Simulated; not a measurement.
# Mn12Sm, PBE: a self-consistent calculation at fixed positions

Program: an electronic-structure code (development build), plane waves with its own PAW datasets. The cell is a known structure type with other elements put in, then strained and with its atoms displaced. It was generated, and needn't be a real material.

## Input

Lengths are in Å, energies in eV and positions fractional. Keys for the starting density, mixing and convergence are left out.

```yaml
crystal:
  lattice:
    - [-0.005213, 0.016178, 4.799214]
    - [4.31251, -4.40389, 2.380338]
    - [4.302631, 4.388798, -2.38973]
  atoms:
    - { symbol: Mn, position: [0.995573, 0.366881, 0.361893] }
    - { symbol: Mn, position: [0.360807, 0.630696, 0.355576] }
    - { symbol: Mn, position: [0.004329, 0.635691, 0.635458] }
    - { symbol: Mn, position: [0.633618, 0.365657, 0.661496] }
    - { symbol: Mn, position: [0.500079, 0.008904, 0.489466] }
    - { symbol: Mn, position: [0.487938, 0.49964, 0.978866] }
    - { symbol: Mn, position: [0.013401, 0.997097, 0.498314] }
    - { symbol: Mn, position: [0.009659, 0.497086, 0.007148] }
    - { symbol: Mn, position: [0.511689, 0.778711, 0.771987] }
    - { symbol: Mn, position: [0.285519, 0.209238, 0.784164] }
    - { symbol: Mn, position: [0.486465, 0.230179, 0.215671] }
    - { symbol: Mn, position: [0.716027, 0.773037, 0.220666] }
    - { symbol: Sm, position: [0.009889, 0.994428, 0.015417] }
kpoints:
  mp_grid: { grid: [4, 3, 3], shift: [0.5, 0.0, 0.5] }
magnetization:
  spin_polarized: false
scf:
  occupations: { method: fermi_dirac }
  lower_state_search: "off"
hamiltonian:
  pseudopotentials: { kind: paw }
  xc: pbe
basis:
  ecutwfc: 420
```

## Result

- Free energy: -55023.3465 eV per cell, -4232.5651 eV per atom (its zero depends on the PAW datasets)
- Energy extrapolated to zero smearing: -55022.6643 eV per cell
- Valence electrons: 196
- k-points at the start of the run: 18
- Spin: not polarised

Electrons near each atom are the smooth valence density's integral over a sphere (radii in Å: Mn 1.40, Sm 1.40). The spheres may overlap, only waves up to 11 Å⁻¹ are summed, and the values aren't ionic charges.

| Atom | Electrons |
|---|---|
| Mn 1 | 14.56 |
| Mn 2 | 14.55 |
| Mn 3 | 14.57 |
| Mn 4 | 14.58 |
| Mn 5 | 14.87 |
| Mn 6 | 14.96 |
| Mn 7 | 14.82 |
| Mn 8 | 14.94 |
| Mn 9 | 14.67 |
| Mn 10 | 14.71 |
| Mn 11 | 14.70 |
| Mn 12 | 14.69 |
| Sm 13 | 13.74 |

Long-wave Fourier components of the smooth valence density, as its integral over the cell times exp(-iG·r), in electrons:

| h k l | d, Å | Re | Im |
|---|---|---|---|
| 0 1 0 | 6.170 | -13.4 | -0.20 |
| 0 0 1 | 6.149 | -9.81 | -0.37 |
| 0 1 -1 | 4.404 | -16.8 | -0.27 |
| 0 1 1 | 4.308 | -15.4 | -2.83 |
| 1 0 0 | 4.226 | -10.1 | -3.82 |
| 1 1 -1 | 4.202 | -7.65 | -0.87 |
| 1 0 -1 | 4.196 | -7.76 | 2.95 |
| 1 1 0 | 4.189 | -10.1 | 0.77 |
| 0 2 0 | 3.085 | 7.12 | -0.77 |
| 0 0 2 | 3.074 | 0.86 | 1.52 |
| 1 -1 0 | 3.050 | 9.48 | -2.28 |
| 1 0 1 | 3.042 | 4.27 | -3.78 |
| 1 2 -1 | 3.029 | 5.72 | 3.12 |
| 1 1 -2 | 3.027 | 4.86 | 1.30 |

This state isn't known to be the ground state.
